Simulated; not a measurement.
# Ba8O8, LDA +U: a self-consistent calculation at fixed positions

Program: an electronic-structure code (development build), plane waves with its own PAW datasets. The cell is a crystal's, with a point defect. It was generated, and needn't be a real material.

## Input

Lengths are in Å, energies in eV and positions fractional. Keys for the starting density, mixing and convergence are left out.

```yaml
crystal:
  lattice:
    - [0.0, 5.51856562, 5.51856562]
    - [5.51856562, 0.0, 5.51856562]
    - [5.51856562, 5.51856562, 0.0]
  atoms:
    - { symbol: Ba, position: [0.0, 0.0, 0.0] }
    - { symbol: Ba, position: [0.006949832, 0.006949832, 0.493050168] }
    - { symbol: Ba, position: [0.006949832, 0.493050168, 0.006949832] }
    - { symbol: Ba, position: [0.006949832, 0.493050168, 0.493050168] }
    - { symbol: Ba, position: [0.493050168, 0.006949832, 0.006949832] }
    - { symbol: Ba, position: [0.493050168, 0.006949832, 0.493050168] }
    - { symbol: Ba, position: [0.493050168, 0.493050168, 0.006949832] }
    - { symbol: Ba, position: [0.5, 0.5, 0.5] }
    - { symbol: O, position: [0.25, 0.25, 0.25] }
    - { symbol: O, position: [0.25, 0.25, 0.75] }
    - { symbol: O, position: [0.25, 0.75, 0.25] }
    - { symbol: O, position: [0.25, 0.75, 0.75] }
    - { symbol: O, position: [0.75, 0.25, 0.25] }
    - { symbol: O, position: [0.75, 0.25, 0.75] }
    - { symbol: O, position: [0.75, 0.75, 0.25] }
    - { symbol: O, position: [0.75, 0.75, 0.75], spin: 1.0 }
kpoints:
  mp_grid: { grid: [3, 3, 3], shift: [0.0, 0.0, 0.0] }
magnetization:
  spin_polarized: true
scf:
  occupations: { method: fermi_dirac, width: 0.0203 }
hamiltonian:
  pseudopotentials: { kind: paw }
  xc: lda
  hubbard:
    projectors: all-electron-ortho-atomic
    sites: [{ species: O, l: p, u_eff: 5.27 }]
basis:
  ecutwfc: 420
total_charge: 1
```

## Result

- Free energy: -50697.6572 eV per cell, -3168.6036 eV per atom (its zero depends on the PAW datasets)
- Energy extrapolated to zero smearing: -50697.6572 eV per cell
- Valence electrons: 127
- k-points at the start of the run: 14 (the crystal's symmetry wasn't imposed)
- Spin: collinear
- Total spin moment of the cell: about 1.0 μB

Electrons near each atom are the smooth valence density's integral over a sphere (radii in Å: Ba 1.40, O 0.95). The spheres may overlap, only waves up to 11 Å⁻¹ are summed, and the values aren't ionic charges. The spin moments are the program's own, from other spheres that don't overlap.

| Atom | Electrons | Spin moment, μB |
|---|---|---|
| Ba 1 | 7.38 | 0.00 |
| Ba 2 | 7.38 | 0.00 |
| Ba 3 | 7.38 | 0.00 |
| Ba 4 | 7.36 | 0.02 |
| Ba 5 | 7.36 | 0.02 |
| Ba 6 | 7.38 | 0.00 |
| Ba 7 | 7.38 | 0.00 |
| Ba 8 | 7.38 | 0.00 |
| O 9 | 5.65 | 0.03 |
| O 10 | 5.62 | 0.00 |
| O 11 | 5.62 | 0.00 |
| O 12 | 5.62 | 0.00 |
| O 13 | 5.62 | 0.00 |
| O 14 | 5.62 | 0.00 |
| O 15 | 5.62 | 0.00 |
| O 16 | 5.40 | 0.90 |

Long-wave Fourier components of the smooth valence density, as its integral over the cell times exp(-iG·r), in electrons:

| h k l | d, Å | Re | Im |
|---|---|---|---|
| 1 1 1 | 6.372 | 0.00 | 2.20 |
| 0 0 1 | 6.372 | 0.00 | -2.20 |
| 0 1 0 | 6.372 | 0.00 | -2.20 |
| 1 0 0 | 6.372 | 0.00 | -2.20 |
| 0 1 1 | 5.519 | 0.31 | 0.00 |
| 1 0 1 | 5.519 | 0.45 | 0.00 |
| 1 1 0 | 5.519 | 0.45 | 0.00 |
| 1 1 2 | 3.902 | -0.19 | 0.00 |
| 1 2 1 | 3.902 | -0.19 | 0.00 |
| 1 -1 0 | 3.902 | -0.19 | 0.00 |
| 2 1 1 | 3.902 | -0.31 | 0.00 |
| 0 1 -1 | 3.902 | -0.31 | 0.00 |
| 1 0 -1 | 3.902 | -0.19 | 0.00 |
| 0 1 2 | 3.328 | 0.00 | -0.19 |

This state isn't known to be the ground state.
